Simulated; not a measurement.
# Fe2Se2, BLYP: a self-consistent calculation at fixed positions

Program: an electronic-structure code (development build), plane waves with its own PAW datasets. The cell is a known structure type with other elements put in, at an estimated volume. It was generated, and needn't be a real material.

## Input

Lengths are in Å, energies in eV and positions fractional. Keys for the starting density, mixing and convergence are left out.

```yaml
crystal:
  lattice:
    - [3.596728, 0.0, 0.0]
    - [-1.798364, 3.114861, 0.0]
    - [0.0, 0.0, 5.956098]
  atoms:
    - { symbol: Fe, position: [0.0, 0.0, 0.0] }
    - { symbol: Fe, position: [0.0, 0.0, 0.5] }
    - { symbol: Se, position: [0.33333, 0.66667, 0.25] }
    - { symbol: Se, position: [0.66666, 0.33333, 0.75] }
kpoints:
  mp_grid: { grid: [6, 6, 3], shift: [0.0, 0.0, 0.5] }
magnetization:
  spin_polarized: false
scf:
  occupations: { method: fermi_dirac, width: 0.0433 }
  lower_state_search: "off"
hamiltonian:
  pseudopotentials: { kind: paw }
  xc: blyp
basis:
  ecutwfc: 420
```

## Result

- Free energy: -19936.0211 eV per cell, -4984.0053 eV per atom (its zero depends on the PAW datasets)
- Energy extrapolated to zero smearing: -19935.9981 eV per cell
- Valence electrons: 64
- k-points at the start of the run: 14
- Spin: not polarised

Electrons near each atom are the smooth valence density's integral over a sphere (radii in Å: Fe 1.40, Se 1.40). The spheres may overlap, only waves up to 11 Å⁻¹ are summed, and the values aren't ionic charges.

| Atom | Electrons |
|---|---|
| Fe 1 | 15.64 |
| Fe 2 | 15.64 |
| Se 3 | 15.17 |
| Se 4 | 15.17 |

Long-wave Fourier components of the smooth valence density, as its integral over the cell times exp(-iG·r), in electrons:

| h k l | d, Å | Re | Im |
|---|---|---|---|
| 0 1 0 | 3.115 | 12.3 | 0.00 |
| 1 0 0 | 3.115 | 12.3 | 0.00 |
| 1 -1 0 | 3.115 | 12.3 | 0.00 |
| 0 0 2 | 2.978 | 1.26 | 0.00 |
| 0 1 1 | 2.760 | 17.8 | 0.00 |
| 0 1 -1 | 2.760 | -17.8 | 0.00 |
| 1 0 1 | 2.760 | -17.8 | 0.00 |
| 1 0 -1 | 2.760 | 17.8 | 0.00 |
| 1 -1 1 | 2.760 | 17.8 | 0.00 |
| 1 -1 -1 | 2.760 | -17.8 | 0.00 |
| 0 1 2 | 2.152 | 26.4 | 0.00 |
| 0 1 -2 | 2.152 | 26.4 | 0.00 |
| 1 0 2 | 2.152 | 26.4 | 0.00 |
| 1 0 -2 | 2.152 | 26.4 | 0.00 |

This state isn't known to be the ground state.
